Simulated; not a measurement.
# GeCdAg, r2SCAN: a self-consistent calculation at fixed positions

Program: an electronic-structure code (development build), plane waves with its own PAW datasets. The cell is a known structure type with other elements put in, at an estimated volume, with no exact symmetry. It was generated, and needn't be a real material.

## Input

Lengths are in Å, energies in eV and positions fractional. Keys for the starting density, mixing and convergence are left out.

```yaml
crystal:
  lattice:
    - [0.01655387, 2.93995621, 2.9335389]
    - [2.95736782, -0.00359134, 2.95368411]
    - [2.94653492, 2.94926751, 0.00724257]
  atoms:
    - { symbol: Ge, position: [0.006489, 0.964316, 0.009574] }
    - { symbol: Cd, position: [0.484854, 0.493323, 0.508014] }
    - { symbol: Ag, position: [0.258456, 0.254889, 0.252288] }
kpoints:
  mp_grid: { grid: [5, 5, 5], shift: [0.5, 0.5, 0.5] }
magnetization:
  spin_polarized: false
scf:
  occupations: { method: fermi_dirac, width: 0.0236 }
  lower_state_search: "off"
hamiltonian:
  pseudopotentials: { kind: paw }
  xc: r2scan
basis:
  ecutwfc: 500
```

## Result

- Free energy: -20173.4400 eV per cell, -6724.4800 eV per atom (its zero depends on the PAW datasets)
- Energy extrapolated to zero smearing: -20173.4390 eV per cell
- Valence electrons: 53
- k-points at the start of the run: 63
- Spin: not polarised

Electrons near each atom are the smooth valence density's integral over a sphere (radii in Å: Ge 1.40, Cd 1.40, Ag 1.40). The spheres may overlap, only waves up to 11 Å⁻¹ are summed, and the values aren't ionic charges.

| Atom | Electrons |
|---|---|
| Ge 1 | 13.16 |
| Cd 2 | 19.12 |
| Ag 3 | 18.73 |

Long-wave Fourier components of the smooth valence density, as its integral over the cell times exp(-iG·r), in electrons:

| h k l | d, Å | Re | Im |
|---|---|---|---|
| 0 1 0 | 3.412 | -4.86 | -12.0 |
| 1 1 1 | 3.406 | -2.84 | 13.6 |
| 0 0 1 | 3.395 | -4.36 | -13.6 |
| 1 0 0 | 3.381 | -4.82 | -15.4 |
| 1 0 1 | 2.946 | 10.4 | 0.48 |
| 0 1 1 | 2.944 | 10.3 | 2.01 |
| 1 1 0 | 2.940 | 10.2 | 4.61 |
| 1 2 1 | 2.090 | 25.5 | 2.67 |
| 0 1 -1 | 2.086 | 25.7 | 2.85 |
| 1 1 2 | 2.084 | 25.9 | -0.16 |
| 1 -1 0 | 2.080 | 25.7 | -1.64 |
| 2 1 1 | 2.076 | 25.6 | 1.05 |
| 1 0 -1 | 2.071 | 25.7 | 1.21 |
| 1 2 2 | 1.780 | -2.55 | -5.60 |

This state isn't known to be the ground state.
